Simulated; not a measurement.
# Fe2N4C2, r2SCAN: a self-consistent calculation at fixed positions

Program: an electronic-structure code (development build), plane waves with its own PAW datasets. The cell is strained, with displaced atoms. It was generated, and needn't be a real material.

## Input

Lengths are in Å, energies in eV and positions fractional. Keys for the starting density, mixing and convergence are left out.

```yaml
crystal:
  lattice:
    - [1.704067, 2.895061, -0.007193]
    - [-1.650385, 2.864068, 0.004883]
    - [-0.034729, -0.003834, 9.622023]
  atoms:
    - { symbol: Fe, position: [0.986831, 0.001571, 0.495027] }
    - { symbol: Fe, position: [0.006283, 0.991184, 0.998924] }
    - { symbol: "N", position: [0.651376, 0.668568, 0.387064] }
    - { symbol: "N", position: [0.335493, 0.33418, 0.877925] }
    - { symbol: "N", position: [0.677569, 0.660195, 0.120726] }
    - { symbol: "N", position: [0.343914, 0.334312, 0.620846] }
    - { symbol: C, position: [0.660605, 0.666025, 0.248123] }
    - { symbol: C, position: [0.338701, 0.348347, 0.750568] }
kpoints:
  mp_grid: { grid: [6, 6, 2], shift: [0.5, 0.5, 0.5] }
magnetization:
  spin_polarized: false
scf:
  occupations: { method: fermi_dirac }
  lower_state_search: "off"
hamiltonian:
  pseudopotentials: { kind: paw }
  xc: r2scan
basis:
  ecutwfc: 500
```

## Result

- Free energy: -11010.1407 eV per cell, -1376.2676 eV per atom (its zero depends on the PAW datasets)
- Energy extrapolated to zero smearing: -11010.1281 eV per cell
- Valence electrons: 60
- k-points at the start of the run: 36
- Spin: not polarised

Electrons near each atom are the smooth valence density's integral over a sphere (radii in Å: Fe 1.40, N 1.02, C 1.06). The spheres may overlap, only waves up to 11 Å⁻¹ are summed, and the values aren't ionic charges.

| Atom | Electrons |
|---|---|
| Fe 1 | 15.31 |
| Fe 2 | 15.24 |
| N 3 | 5.12 |
| N 4 | 5.32 |
| N 5 | 5.31 |
| N 6 | 5.26 |
| C 7 | 4.86 |
| C 8 | 5.13 |

Long-wave Fourier components of the smooth valence density, as the integral over the cell of the density times exp(-iG·r), in electrons:

| h k l | d, Å | Re | Im |
|---|---|---|---|
| 0 0 1 | 9.622 | -0.14 | -0.15 |
| 0 0 2 | 4.811 | 22.7 | 0.98 |
| 0 0 3 | 3.207 | -0.53 | -1.24 |
| 1 0 0 | 2.922 | 13.3 | 0.52 |
| 1 1 0 | 2.879 | 14.4 | 1.17 |
| 0 1 0 | 2.875 | 13.3 | 0.54 |
| 1 0 -1 | 2.801 | -10.2 | -0.79 |
| 1 0 1 | 2.791 | 11.2 | -1.74 |
| 0 1 1 | 2.759 | 10.5 | 0.12 |
| 1 1 -1 | 2.759 | 10.7 | -0.36 |
| 1 1 1 | 2.758 | -11.3 | -0.62 |
| 0 1 -1 | 2.750 | -10.6 | 1.06 |
| 1 0 -2 | 2.505 | 21.2 | 0.18 |
| 1 0 2 | 2.490 | 21.9 | 1.28 |

This state isn't known to be the ground state. Spin polarisation was switched off, and a magnetic state may lie much lower.
